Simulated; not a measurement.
# Zr2S2Ge2PrO3Co, PBE: a self-consistent calculation at fixed positions

Program: an electronic-structure code (development build), plane waves with its own PAW datasets. The cell is a stack of two films. It was generated, and needn't be a real material.

## Input

Lengths are in Å, energies in eV and positions fractional. Keys for the starting density, mixing and convergence are left out.

```yaml
crystal:
  lattice:
    - [3.761384, -0.028691, -0.057884]
    - [-0.028691, 3.782486, -0.009452]
    - [-0.190962, -0.031181, 12.365508]
  atoms:
    - { symbol: Zr, position: [0.064923, 0.704934, 0.082387] }
    - { symbol: Zr, position: [0.585501, 0.200439, 0.369389] }
    - { symbol: S, position: [0.102644, 0.679782, 0.307442] }
    - { symbol: S, position: [0.597606, 0.1935, 0.171323] }
    - { symbol: Ge, position: [0.071856, 0.136884, 0.543026] }
    - { symbol: Ge, position: [0.58175, 0.676559, 0.533767] }
    - { symbol: Pr, position: [0.583701, 0.827533, 0.752757] }
    - { symbol: O, position: [0.483845, 0.248796, 0.899549] }
    - { symbol: O, position: [0.051015, 0.794829, 0.894211] }
    - { symbol: O, position: [0.074767, 0.246033, 0.743568] }
    - { symbol: Co, position: [0.981581, 0.283982, 0.89556] }
kpoints:
  mp_grid: { grid: [5, 5, 2], shift: [0.5, 0.0, 0.5] }
magnetization:
  spin_polarized: false
scf:
  occupations: { method: fermi_dirac }
  lower_state_search: "off"
hamiltonian:
  pseudopotentials: { kind: paw }
  xc: pbe
basis:
  ecutwfc: 420
```

## Result

- Free energy: -32530.3743 eV per cell, -2957.3068 eV per atom (its zero depends on the PAW datasets)
- Energy extrapolated to zero smearing: -32530.1301 eV per cell
- Valence electrons: 112
- k-points at the start of the run: 25
- Spin: not polarised

Electrons near each atom are the smooth valence density's integral over a sphere (radii in Å: Zr 1.40, S 1.32, Ge 1.40, Pr 1.40, O 0.95, Co 1.39). The spheres may overlap, only waves up to 11 Å⁻¹ are summed, and the values aren't ionic charges.

| Atom | Electrons |
|---|---|
| Zr 1 | 9.75 |
| Zr 2 | 10.11 |
| S 3 | 5.39 |
| S 4 | 5.40 |
| Ge 5 | 13.00 |
| Ge 6 | 13.24 |
| Pr 7 | 10.42 |
| O 8 | 5.64 |
| O 9 | 5.69 |
| O 10 | 5.60 |
| Co 11 | 17.80 |

Long-wave Fourier components of the smooth valence density, as its integral over the cell times exp(-iG·r), in electrons:

| h k l | d, Å | Re | Im |
|---|---|---|---|
| 0 0 1 | 12.361 | -1.07 | 17.6 |
| 0 0 2 | 6.181 | 11.3 | 14.7 |
| 0 0 3 | 4.120 | -20.0 | 13.9 |
| 0 1 0 | 3.782 | 4.25 | -10.9 |
| 1 0 0 | 3.760 | 12.1 | 2.38 |
| 1 0 -1 | 3.628 | 17.4 | -12.4 |
| 0 1 -1 | 3.622 | -10.6 | -7.40 |
| 0 1 1 | 3.611 | 0.08 | -1.22 |
| 1 0 1 | 3.567 | 17.6 | 4.14 |
| 1 0 -2 | 3.257 | 9.73 | -5.25 |
| 0 1 -2 | 3.234 | -21.4 | 1.26 |
| 0 1 2 | 3.218 | 16.3 | -0.81 |
| 1 0 2 | 3.169 | 3.75 | 2.48 |
| 0 0 4 | 3.090 | -7.02 | -10.9 |

This state isn't known to be the ground state.
